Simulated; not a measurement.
# RbHgCs3, r2SCAN: a self-consistent calculation at fixed positions

Program: an electronic-structure code (development build), plane waves with its own PAW datasets. The cell is a known structure type with other elements put in, then strained and with its atoms displaced. It was generated, and needn't be a real material.

## Input

Lengths are in Å, energies in eV and positions fractional. Keys for the starting density, mixing and convergence are left out.

```yaml
crystal:
  lattice:
    - [5.997074, -0.01307, -0.004967]
    - [-0.01307, 6.011508, 0.004926]
    - [-0.004967, 0.004926, 6.022439]
  atoms:
    - { symbol: Rb, position: [0.988078, 0.989748, 0.982845] }
    - { symbol: Hg, position: [0.498167, 0.501449, 0.498114] }
    - { symbol: Cs, position: [0.003556, 0.507093, 0.502429] }
    - { symbol: Cs, position: [0.505032, 0.999572, 0.503907] }
    - { symbol: Cs, position: [0.492409, 0.499538, 0.000607] }
kpoints:
  mp_grid: { grid: [3, 3, 3], shift: [0.0, 0.5, 0.0] }
magnetization:
  spin_polarized: false
scf:
  occupations: { method: fermi_dirac }
  lower_state_search: "off"
hamiltonian:
  pseudopotentials: { kind: paw }
  xc: r2scan
basis:
  ecutwfc: 500
```

## Result

- Free energy: -34159.8937 eV per cell, -6831.9787 eV per atom (its zero depends on the PAW datasets)
- Energy extrapolated to zero smearing: -34159.8096 eV per cell
- Valence electrons: 56
- k-points at the start of the run: 14
- Spin: not polarised

Electrons near each atom are the smooth valence density's integral over a sphere (radii in Å: Rb 1.40, Hg 1.40, Cs 1.40). The spheres may overlap, only waves up to 11 Å⁻¹ are summed, and the values aren't ionic charges.

| Atom | Electrons |
|---|---|
| Rb 1 | 7.47 |
| Hg 2 | 18.87 |
| Cs 3 | 6.75 |
| Cs 4 | 6.75 |
| Cs 5 | 6.75 |

Long-wave Fourier components of the smooth valence density, as its integral over the cell times exp(-iG·r), in electrons:

| h k l | d, Å | Re | Im |
|---|---|---|---|
| 0 0 1 | 6.022 | -17.2 | 0.76 |
| 0 1 0 | 6.011 | -17.2 | 0.88 |
| 1 0 0 | 5.997 | -17.2 | 0.07 |
| 0 1 1 | 4.258 | 16.4 | 0.83 |
| 1 -1 0 | 4.255 | 16.5 | 0.66 |
| 1 0 -1 | 4.253 | 16.6 | -0.44 |
| 0 1 -1 | 4.251 | 16.5 | -0.88 |
| 1 0 1 | 4.246 | 16.4 | 1.09 |
| 1 1 0 | 4.236 | 16.4 | 1.53 |
| 1 -1 -1 | 3.479 | 2.29 | -0.30 |
| 1 -1 1 | 3.471 | 2.26 | 0.07 |
| 1 1 -1 | 3.465 | 2.27 | 0.28 |
| 1 1 1 | 3.465 | 2.10 | 0.64 |
| 0 0 2 | 3.011 | 25.6 | 0.92 |

This state isn't known to be the ground state.
